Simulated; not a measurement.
# Rh2Mn6F2Pt3Lu, r2SCAN +U: a self-consistent calculation at fixed positions

Program: an electronic-structure code (development build), plane waves with its own PAW datasets. The cell is a stack of two films. It was generated, and needn't be a real material.

## Input

Lengths are in Å, energies in eV and positions fractional. Keys for the starting density, mixing and convergence are left out.

```yaml
crystal:
  lattice:
    - [4.107502, -0.100801, -0.062143]
    - [-0.100801, 4.109282, 0.057926]
    - [-0.191051, 0.178088, 11.933004]
  atoms:
    - { symbol: Rh, position: [0.775629, 0.621927, 0.074761] }
    - { symbol: Rh, position: [0.744445, 0.610777, 0.415049] }
    - { symbol: Mn, position: [0.238267, 0.100824, 0.093342] }
    - { symbol: Mn, position: [0.278414, 0.073951, 0.398613] }
    - { symbol: Mn, position: [0.74063, 0.113194, 0.240404] }
    - { symbol: Mn, position: [0.746854, 0.134274, 0.564306] }
    - { symbol: Mn, position: [0.278427, 0.573485, 0.237584] }
    - { symbol: Mn, position: [0.318046, 0.601004, 0.564108] }
    - { symbol: F, position: [0.295842, 0.139729, 0.232459] }
    - { symbol: F, position: [0.259614, 0.167229, 0.562565] }
    - { symbol: Pt, position: [0.486775, 0.239402, 0.749765] }
    - { symbol: Pt, position: [0.430863, 0.707024, 0.926351] }
    - { symbol: Pt, position: [0.009146, 0.717173, 0.744915] }
    - { symbol: Lu, position: [0.990657, 0.176985, 0.89633] }
  symmetry: { detect: false, time_reversal: true }
kpoints:
  mp_grid: { grid: [5, 5, 2], shift: [0.5, 0.5, 0.5] }
magnetization:
  spin_polarized: true
scf:
  occupations: { method: fermi_dirac }
  lower_state_search: "off"
hamiltonian:
  pseudopotentials: { kind: paw }
  xc: r2scan
  hubbard:
    projectors: all-electron-ortho-atomic
    sites: [{ species: Mn, l: d, u_eff: 2.0 }]
basis:
  ecutwfc: 500
```

## Result

- Free energy: -90221.5550 eV per cell, -6444.3968 eV per atom (its zero depends on the PAW datasets)
- Energy extrapolated to zero smearing: -90221.4688 eV per cell
- Valence electrons: 217
- k-points at the start of the run: 25
- Spin: collinear

Electrons near each atom are the smooth valence density's integral over a sphere (radii in Å: Rh 1.40, Mn 1.40, F 0.96, Pt 1.40, Lu 1.40). The spheres may overlap, only waves up to 11 Å⁻¹ are summed, and the values aren't ionic charges. The spin moments are the program's own, from other spheres that don't overlap.

| Atom | Electrons | Spin moment, μB |
|---|---|---|
| Rh 1 | 16.51 | -0.05 |
| Rh 2 | 16.34 | 0.01 |
| Mn 3 | 15.19 | 3.25 |
| Mn 4 | 14.44 | 3.81 |
| Mn 5 | 14.57 | -3.60 |
| Mn 6 | 14.40 | 3.84 |
| Mn 7 | 14.70 | -3.52 |
| Mn 8 | 14.77 | -3.52 |
| F 9 | 7.15 | -0.05 |
| F 10 | 6.95 | 0.02 |
| Pt 11 | 17.15 | 0.02 |
| Pt 12 | 17.30 | 0.04 |
| Pt 13 | 17.09 | -0.02 |
| Lu 14 | 23.26 | 0.01 |

Long-wave Fourier components of the smooth valence density, as its integral over the cell times exp(-iG·r), in electrons:

| h k l | d, Å | Re | Im |
|---|---|---|---|
| 0 0 1 | 11.925 | 4.85 | 2.91 |
| 0 0 2 | 5.963 | -0.55 | 5.50 |
| 0 1 0 | 4.104 | 7.49 | -13.9 |
| 1 0 0 | 4.102 | -2.11 | -14.4 |
| 0 0 3 | 3.975 | -16.9 | 12.3 |
| 1 0 -1 | 3.916 | 14.7 | -9.60 |
| 0 1 1 | 3.915 | 4.81 | 0.14 |
| 0 1 -1 | 3.848 | 0.26 | 4.06 |
| 1 0 1 | 3.844 | 12.8 | 8.11 |
| 1 0 -2 | 3.428 | 1.89 | -2.42 |
| 0 1 2 | 3.426 | -1.94 | 13.9 |
| 0 1 -2 | 3.338 | -2.51 | 4.62 |
| 1 0 2 | 3.333 | -2.96 | 13.6 |
| 0 0 4 | 2.981 | 2.74 | -0.14 |

This state isn't known to be the ground state.
